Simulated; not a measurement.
# Ge4Ni2Tb2, PBE: a self-consistent calculation at fixed positions

Program: an electronic-structure code (development build), plane waves with its own PAW datasets. The cell is strained, with displaced atoms. It was generated, and needn't be a real material.

## Input

Lengths are in Å, energies in eV and positions fractional. Keys for the starting density, mixing and convergence are left out.

```yaml
crystal:
  lattice:
    - [4.174933, -0.019169, -0.090559]
    - [2.125635, -7.913911, 0.00929]
    - [0.088865, 0.026894, -3.983124]
  atoms:
    - { symbol: Ge, position: [0.448094, 0.094227, 0.763381] }
    - { symbol: Ge, position: [0.552262, 0.900054, 0.240488] }
    - { symbol: Ge, position: [0.733586, 0.503146, 0.763884] }
    - { symbol: Ge, position: [0.25679, 0.487586, 0.257782] }
    - { symbol: Ni, position: [0.33782, 0.363421, 0.750139] }
    - { symbol: Ni, position: [0.676805, 0.634212, 0.243655] }
    - { symbol: Tb, position: [0.102026, 0.778301, 0.746914] }
    - { symbol: Tb, position: [0.880556, 0.207037, 0.252886] }
kpoints:
  mp_grid: { grid: [5, 3, 5], shift: [0.0, 0.5, 0.0] }
magnetization:
  spin_polarized: false
scf:
  occupations: { method: fermi_dirac }
  lower_state_search: "off"
hamiltonian:
  pseudopotentials: { kind: paw }
  xc: pbe
basis:
  ecutwfc: 420
```

## Result

- Free energy: -48741.1569 eV per cell, -6092.6446 eV per atom (its zero depends on the PAW datasets)
- Energy extrapolated to zero smearing: -48740.3419 eV per cell
- Valence electrons: 130
- k-points at the start of the run: 38
- Spin: not polarised

Electrons near each atom are the smooth valence density's integral over a sphere (radii in Å: Ge 1.40, Ni 1.38, Tb 1.40). The spheres may overlap, only waves up to 11 Å⁻¹ are summed, and the values aren't ionic charges.

| Atom | Electrons |
|---|---|
| Ge 1 | 13.35 |
| Ge 2 | 13.38 |
| Ge 3 | 13.50 |
| Ge 4 | 13.47 |
| Ni 5 | 18.46 |
| Ni 6 | 18.42 |
| Tb 7 | 16.97 |
| Tb 8 | 16.96 |

Long-wave Fourier components of the smooth valence density, as its integral over the cell times exp(-iG·r), in electrons:

| h k l | d, Å | Re | Im |
|---|---|---|---|
| 0 1 0 | 7.904 | -19.6 | -0.19 |
| 1 1 0 | 4.043 | -8.97 | 2.35 |
| 1 0 0 | 4.024 | -16.0 | 1.85 |
| 0 0 1 | 3.980 | 2.13 | -0.03 |
| 0 2 0 | 3.952 | 0.54 | -0.83 |
| 0 1 -1 | 3.575 | -7.33 | 1.17 |
| 0 1 1 | 3.535 | 8.04 | -0.48 |
| 1 2 0 | 3.287 | 4.04 | -2.76 |
| 1 -1 0 | 3.255 | 6.93 | -1.35 |
| 1 0 1 | 2.897 | 23.2 | 0.84 |
| 1 1 1 | 2.894 | -27.0 | -1.14 |
| 0 2 -1 | 2.824 | 17.5 | -0.24 |
| 0 2 1 | 2.785 | -15.1 | -1.34 |
| 1 1 -1 | 2.783 | 22.8 | -2.40 |

This state isn't known to be the ground state.
